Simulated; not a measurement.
# Li2Mn2V2O8, a composed functional +U: a self-consistent calculation at fixed positions

Program: an electronic-structure code (development build), plane waves with its own PAW datasets. The cell matches entry 2202307 of the Crystallography Open Database, at 0.977 times its volume per atom.

## Input

Lengths are in Å, energies in eV and positions fractional. Keys for the starting density, mixing and convergence are left out.

```yaml
crystal:
  lattice:
    - [2.85976718, 4.33718125, 0.0]
    - [2.85976718, -4.33718125, 0.0]
    - [0.0, 0.0, -6.31381421]
  atoms:
    - { symbol: Li, position: [0.6637, 0.3363, 0.75] }
    - { symbol: Li, position: [0.3363, 0.6637, 0.25] }
    - { symbol: Mn, position: [0.0, 0.0, 0.0], spin: 4.5 }
    - { symbol: Mn, position: [0.0, 0.0, 0.5], spin: -4.5 }
    - { symbol: V, position: [0.35663, 0.64337, 0.75], spin: 2.0 }
    - { symbol: V, position: [0.64337, 0.35663, 0.25], spin: -2.0 }
    - { symbol: O, position: [0.72025, 0.76075, 0.75] }
    - { symbol: O, position: [0.27975, 0.23925, 0.25] }
    - { symbol: O, position: [0.76075, 0.72025, 0.25] }
    - { symbol: O, position: [0.23925, 0.27975, 0.75] }
    - { symbol: O, position: [0.246, 0.754, 0.96772] }
    - { symbol: O, position: [0.754, 0.246, 0.46772] }
    - { symbol: O, position: [0.754, 0.246, 0.03228] }
    - { symbol: O, position: [0.246, 0.754, 0.53228] }
kpoints:
  mp_grid: { grid: [4, 4, 3], shift: [0.0, 0.0, 0.5] }
magnetization:
  spin_polarized: true
scf:
  occupations: { method: fermi_dirac }
hamiltonian:
  pseudopotentials: { kind: paw }
  xc:
    exchange: { pbe: { weight: 1.0, kappa: 0.797, mu: 0.1536 } }
    correlation: { lyp: 1.0 }
  hubbard:
    projectors: all-electron-ortho-atomic
    sites:
      - { species: Mn, l: d, u_eff: 6.74 }
      - { species: V, l: d, u_eff: 5.92 }
basis:
  ecutwfc: 420
```

## Result

- Free energy: -18441.3267 eV per cell, -1317.2376 eV per atom (its zero depends on the PAW datasets)
- Energy extrapolated to zero smearing: -18441.3267 eV per cell
- Valence electrons: 110
- k-points at the start of the run: 17
- Spin: collinear
- Total spin moment of the cell: about 0.0 μB

Electrons near each atom are the smooth valence density's integral over a sphere (radii in Å: Li 1.40, Mn 1.40, V 1.40, O 0.95). The spheres may overlap, only waves up to 11 Å⁻¹ are summed, and the values aren't ionic charges. The spin moments are the program's own, from other spheres that don't overlap.

| Atom | Electrons | Spin moment, μB |
|---|---|---|
| Li 1 | 3.38 | 0.00 |
| Li 2 | 3.38 | 0.00 |
| Mn 3 | 14.14 | 4.23 |
| Mn 4 | 14.14 | -4.23 |
| V 5 | 14.84 | 0.00 |
| V 6 | 14.84 | 0.00 |
| O 7 | 5.77 | 0.00 |
| O 8 | 5.77 | 0.00 |
| O 9 | 5.77 | 0.00 |
| O 10 | 5.77 | 0.00 |
| O 11 | 5.78 | 0.00 |
| O 12 | 5.78 | 0.00 |
| O 13 | 5.78 | 0.00 |
| O 14 | 5.78 | 0.00 |

Long-wave Fourier components of the smooth valence density, as its integral over the cell times exp(-iG·r), in electrons:

| h k l | d, Å | Re | Im |
|---|---|---|---|
| 0 1 0 | 4.775 | 9.04 | 0.00 |
| 1 0 0 | 4.775 | 9.04 | 0.00 |
| 1 -1 0 | 4.337 | 17.0 | 0.00 |
| 0 1 1 | 3.808 | -15.3 | 0.00 |
| 0 1 -1 | 3.808 | 15.3 | 0.00 |
| 1 0 1 | 3.808 | 15.3 | 0.00 |
| 1 0 -1 | 3.808 | -15.3 | 0.00 |
| 1 -1 1 | 3.575 | -18.8 | 0.00 |
| 1 -1 -1 | 3.575 | 18.8 | 0.00 |
| 0 0 2 | 3.157 | -0.84 | 0.00 |
| 1 1 0 | 2.860 | 39.4 | 0.00 |
| 0 1 2 | 2.633 | 31.4 | 0.00 |
| 0 1 -2 | 2.633 | 31.4 | 0.00 |
| 1 0 2 | 2.633 | 31.4 | 0.00 |

This state isn't known to be the ground state.
